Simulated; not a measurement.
# F6BaPbPdPtO6, r2SCAN: a self-consistent calculation at fixed positions

Program: an electronic-structure code (development build), plane waves with its own PAW datasets. The cell is a stack of two films. It was generated, and needn't be a real material.

## Input

Lengths are in Å, energies in eV and positions fractional. Keys for the starting density, mixing and convergence are left out.

```yaml
crystal:
  lattice:
    - [4.860734, -0.035226, -0.055741]
    - [-0.260004, -5.150195, 0.048712]
    - [-0.102002, -0.078998, 8.885595]
  atoms:
    - { symbol: F, position: [0.990828, 0.59375, 0.489874] }
    - { symbol: F, position: [0.5693, 0.004874, 0.488142] }
    - { symbol: F, position: [0.03987, 0.061408, 0.259597] }
    - { symbol: F, position: [0.518877, 0.954477, 0.187816] }
    - { symbol: F, position: [0.453228, 0.481335, 0.415722] }
    - { symbol: F, position: [0.929187, 0.538364, 0.192471] }
    - { symbol: Ba, position: [0.322062, 0.337416, 0.06457] }
    - { symbol: Pb, position: [0.745489, 0.764814, 0.337871] }
    - { symbol: Pd, position: [0.374431, 0.901579, 0.716618] }
    - { symbol: Pt, position: [0.882244, 0.407369, 0.714919] }
    - { symbol: O, position: [0.560964, 0.569807, 0.780909] }
    - { symbol: O, position: [0.021749, 0.703482, 0.656619] }
    - { symbol: O, position: [0.03533, 0.446747, 0.894288] }
    - { symbol: O, position: [0.176434, 0.23212, 0.650655] }
    - { symbol: O, position: [0.727918, 0.107213, 0.777025] }
    - { symbol: O, position: [0.21913, 0.945761, 0.929411] }
kpoints:
  mp_grid: { grid: [4, 4, 2], shift: [0.0, 0.5, 0.5] }
magnetization:
  spin_polarized: false
scf:
  occupations: { method: fermi_dirac }
  lower_state_search: "off"
hamiltonian:
  pseudopotentials: { kind: paw }
  xc: r2scan
basis:
  ecutwfc: 500
```

## Result

- Free energy: -45659.2017 eV per cell, -2853.7001 eV per atom (its zero depends on the PAW datasets)
- Energy extrapolated to zero smearing: -45659.0912 eV per cell
- Valence electrons: 138
- k-points at the start of the run: 16
- Spin: not polarised

Electrons near each atom are the smooth valence density's integral over a sphere (radii in Å: F 0.96, Ba 1.40, Pb 1.40, Pd 1.40, Pt 1.40, O 0.95). The spheres may overlap, only waves up to 11 Å⁻¹ are summed, and the values aren't ionic charges.

| Atom | Electrons |
|---|---|
| F 1 | 6.78 |
| F 2 | 6.70 |
| F 3 | 6.70 |
| F 4 | 6.77 |
| F 5 | 6.67 |
| F 6 | 6.75 |
| Ba 7 | 7.53 |
| Pb 8 | 12.35 |
| Pd 9 | 17.34 |
| Pt 10 | 18.91 |
| O 11 | 5.62 |
| O 12 | 5.81 |
| O 13 | 5.80 |
| O 14 | 5.64 |
| O 15 | 5.72 |
| O 16 | 5.40 |

Long-wave Fourier components of the smooth valence density, as its integral over the cell times exp(-iG·r), in electrons:

| h k l | d, Å | Re | Im |
|---|---|---|---|
| 0 0 1 | 8.883 | -15.4 | 21.6 |
| 0 1 0 | 5.151 | -3.20 | 7.85 |
| 1 0 0 | 4.855 | 5.24 | 2.16 |
| 0 1 1 | 4.491 | 9.30 | -15.0 |
| 0 0 2 | 4.441 | -34.7 | -4.19 |
| 0 1 -1 | 4.422 | -5.84 | -6.07 |
| 1 0 -1 | 4.301 | -6.83 | -13.6 |
| 1 0 1 | 4.221 | 9.93 | -7.90 |
| 1 -1 0 | 3.611 | -20.6 | -4.54 |
| 1 1 0 | 3.460 | -28.6 | -19.3 |
| 0 1 2 | 3.394 | -13.6 | -5.69 |
| 1 -1 -1 | 3.380 | -3.44 | 30.0 |
| 0 1 -2 | 3.334 | 0.18 | -0.28 |
| 1 0 -2 | 3.314 | 4.18 | -6.31 |

This state isn't known to be the ground state.
